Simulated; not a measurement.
# Cl4Bi2Cu2Na2, a composed functional: a self-consistent calculation at fixed positions

Program: an electronic-structure code (development build), plane waves with its own PAW datasets. The cell is a known structure type with other elements put in, at an estimated volume. It was generated, and needn't be a real material.

## Input

Lengths are in Å, energies in eV and positions fractional. Keys for the starting density, mixing and convergence are left out.

```yaml
crystal:
  lattice:
    - [3.897236, 0.0, 0.0]
    - [1.948618, -6.728645, 0.0]
    - [0.0, 0.0, -8.660088]
  atoms:
    - { symbol: Cl, position: [0.34378, 0.31244, 0.43785] }
    - { symbol: Cl, position: [0.65622, 0.68756, 0.93785] }
    - { symbol: Cl, position: [0.65622, 0.68756, 0.56215] }
    - { symbol: Cl, position: [0.34378, 0.31244, 0.06215] }
    - { symbol: Bi, position: [0.29152, 0.41696, 0.75] }
    - { symbol: Bi, position: [0.70848, 0.58304, 0.25] }
    - { symbol: Cu, position: [0.0, 0.0, 0.5] }
    - { symbol: Cu, position: [0.0, 0.0, 0.0] }
    - { symbol: Na, position: [0.91903, 0.16194, 0.75] }
    - { symbol: Na, position: [0.08097, 0.83806, 0.25] }
kpoints:
  mp_grid: { grid: [3, 2, 1], shift: [0, 0, 0] }
magnetization:
  spin_polarized: false
scf:
  occupations: { method: gaussian, width: 0.2007 }
hamiltonian:
  pseudopotentials: { kind: paw }
  xc: { exchange: pbesol, correlation: pbesol, exx: { coeff: 0.174 } }
total_charge: -2
basis:
  ecutwfc: 420
```

## Result

The hybrid ran on the mesh above. Its free energy and density were then corrected to a 5×3×2 mesh, by adding the change that a PBEsol run showed between the two meshes.

- Free energy: -44933.2449 eV per cell, -4493.3245 eV per atom (its zero depends on the PAW datasets)
- Valence electrons: 116
- k-points at the start of the run: 4
- Spin: not polarised

Electrons near each atom are the smooth valence density's integral over a sphere (radii in Å: Cl 1.28, Bi 1.40, Cu 1.40, Na 1.40). The spheres may overlap, only waves up to 11 Å⁻¹ are summed, and the values aren't ionic charges.

| Atom | Electrons |
|---|---|
| Cl 1 | 6.23 |
| Cl 2 | 6.23 |
| Cl 3 | 6.23 |
| Cl 4 | 6.23 |
| Bi 5 | 12.90 |
| Bi 6 | 12.90 |
| Cu 7 | 18.26 |
| Cu 8 | 18.26 |
| Na 9 | 8.79 |
| Na 10 | 8.79 |

Long-wave Fourier components of the smooth valence density, as its integral over the cell times exp(-iG·r), in electrons:

| h k l | d, Å | Re | Im |
|---|---|---|---|
| 0 1 0 | 6.729 | 12.7 | 0.00 |
| 0 1 1 | 5.313 | 17.4 | 0.00 |
| 0 1 -1 | 5.313 | -17.4 | 0.00 |
| 0 0 2 | 4.330 | 10.9 | 0.00 |
| 1 0 0 | 3.743 | 29.3 | 0.00 |
| 1 1 0 | 3.743 | 29.3 | 0.00 |
| 0 1 2 | 3.641 | 35.8 | 0.00 |
| 0 1 -2 | 3.641 | 35.8 | 0.00 |
| 1 0 1 | 3.436 | 5.27 | 0.00 |
| 1 0 -1 | 3.436 | -5.27 | 0.00 |
| 1 1 1 | 3.436 | -5.26 | 0.00 |
| 1 1 -1 | 3.436 | 5.26 | 0.00 |
| 0 2 0 | 3.364 | 21.6 | 0.00 |
| 0 2 1 | 3.136 | 1.96 | 0.00 |

This state isn't known to be the ground state.
